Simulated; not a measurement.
# F2InSc, r2SCAN: a self-consistent calculation at fixed positions

Program: an electronic-structure code (development build), plane waves with its own PAW datasets. The cell is a known structure type with other elements put in, then strained and with its atoms displaced. It was generated, and needn't be a real material.

## Input

Lengths are in Å, energies in eV and positions fractional. Keys for the starting density, mixing and convergence are left out.

```yaml
crystal:
  lattice:
    - [0.052067, 2.999784, 3.044561]
    - [3.02296, 0.013969, 3.08266]
    - [2.981586, 2.996508, 0.055343]
  atoms:
    - { symbol: F, position: [0.255481, 0.251879, 0.234995] }
    - { symbol: F, position: [0.741577, 0.742247, 0.754906] }
    - { symbol: In, position: [0.000335, 0.002248, 0.985802] }
    - { symbol: Sc, position: [0.499129, 0.523695, 0.481436] }
kpoints:
  mp_grid: { grid: [5, 5, 5], shift: [0.0, 0.0, 0.5] }
magnetization:
  spin_polarized: false
scf:
  occupations: { method: gaussian, width: 0.1757 }
  lower_state_search: "off"
hamiltonian:
  pseudopotentials: { kind: paw }
  xc: r2scan
basis:
  ecutwfc: 500
```

## Result

- Free energy: -9372.1929 eV per cell, -2343.0482 eV per atom (its zero depends on the PAW datasets)
- Energy extrapolated to zero smearing: -9372.1663 eV per cell
- Valence electrons: 38
- k-points at the start of the run: 63
- Spin: not polarised

Electrons near each atom are the smooth valence density's integral over a sphere (radii in Å: F 0.96, In 1.40, Sc 1.40). The spheres may overlap, only waves up to 11 Å⁻¹ are summed, and the values aren't ionic charges.

| Atom | Electrons |
|---|---|
| F 1 | 6.72 |
| F 2 | 6.72 |
| In 3 | 11.61 |
| Sc 4 | 9.53 |

Long-wave Fourier components of the smooth valence density, as its integral over the cell times exp(-iG·r), in electrons:

| h k l | d, Å | Re | Im |
|---|---|---|---|
| 1 1 1 | 3.511 | 1.55 | 0.84 |
| 0 1 0 | 3.490 | 1.19 | 0.95 |
| 1 0 0 | 3.431 | 0.95 | -0.06 |
| 0 0 1 | 3.427 | 2.14 | -0.06 |
| 1 1 0 | 3.035 | 3.12 | -1.35 |
| 1 0 1 | 2.991 | 2.94 | 0.98 |
| 0 1 1 | 2.975 | 2.95 | -0.19 |
| 1 2 1 | 2.158 | 18.4 | 0.19 |
| 2 1 1 | 2.136 | 18.3 | 0.86 |
| 0 1 -1 | 2.124 | 18.0 | -1.81 |
| 1 1 2 | 2.113 | 17.9 | 1.99 |
| 1 -1 0 | 2.106 | 17.9 | 0.65 |
| 1 0 -1 | 2.092 | 17.7 | -1.13 |
| 2 2 1 | 1.844 | -0.10 | 0.81 |

This state isn't known to be the ground state.
